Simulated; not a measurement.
# Hf2Pt, PBE: a self-consistent calculation at fixed positions

Program: an electronic-structure code (development build), plane waves with its own PAW datasets. The cell is a known structure type with other elements put in, then strained and with its atoms displaced. It was generated, and needn't be a real material.

## Input

Lengths are in Å, energies in eV and positions fractional. Keys for the starting density, mixing and convergence are left out.

```yaml
crystal:
  lattice:
    - [-0.014422, 3.100709, 9.5e-05]
    - [3.222971, -0.014422, 0.027074]
    - [1.555649, 1.542973, -5.734363]
  atoms:
    - { symbol: Hf, position: [0.399237, 0.352153, 0.307109] }
    - { symbol: Hf, position: [0.621975, 0.7467, 0.698438] }
    - { symbol: Pt, position: [0.940488, 0.963965, 0.041024] }
kpoints:
  mp_grid: { grid: [6, 6, 3], shift: [0.0, 0.5, 0.5] }
magnetization:
  spin_polarized: false
scf:
  occupations: { method: cold, width: 0.0646 }
  lower_state_search: "off"
hamiltonian:
  pseudopotentials: { kind: paw }
  xc: pbe
basis:
  ecutwfc: 420
```

## Result

- Free energy: -43967.1294 eV per cell, -14655.7098 eV per atom (its zero depends on the PAW datasets)
- Energy extrapolated to zero smearing: -43967.1289 eV per cell
- Valence electrons: 70
- k-points at the start of the run: 54
- Spin: not polarised

Electrons near each atom are the smooth valence density's integral over a sphere (radii in Å: Hf 1.40, Pt 1.40). The spheres may overlap, only waves up to 11 Å⁻¹ are summed, and the values aren't ionic charges.

| Atom | Electrons |
|---|---|
| Hf 1 | 24.24 |
| Hf 2 | 24.02 |
| Pt 3 | 17.27 |

Long-wave Fourier components of the smooth valence density, as its integral over the cell times exp(-iG·r), in electrons:

| h k l | d, Å | Re | Im |
|---|---|---|---|
| 0 0 1 | 5.747 | -0.38 | -3.71 |
| 0 1 0 | 3.117 | -0.04 | 6.05 |
| 0 1 1 | 3.089 | -15.1 | 8.64 |
| 1 0 0 | 2.994 | -16.4 | 5.77 |
| 1 0 1 | 2.994 | -1.32 | 2.34 |
| 0 0 2 | 2.874 | -17.1 | -4.28 |
| 0 1 -1 | 2.487 | 36.7 | -4.58 |
| 0 1 2 | 2.446 | 32.0 | -11.0 |
| 1 0 -1 | 2.410 | 32.1 | 3.77 |
| 1 0 2 | 2.410 | 37.5 | -4.15 |
| 1 -1 0 | 2.245 | 30.4 | 6.78 |
| 1 1 1 | 2.224 | 32.2 | -7.89 |
| 1 -1 1 | 2.099 | -12.3 | -5.18 |
| 1 -1 -1 | 2.083 | 11.1 | 4.00 |

This state isn't known to be the ground state.
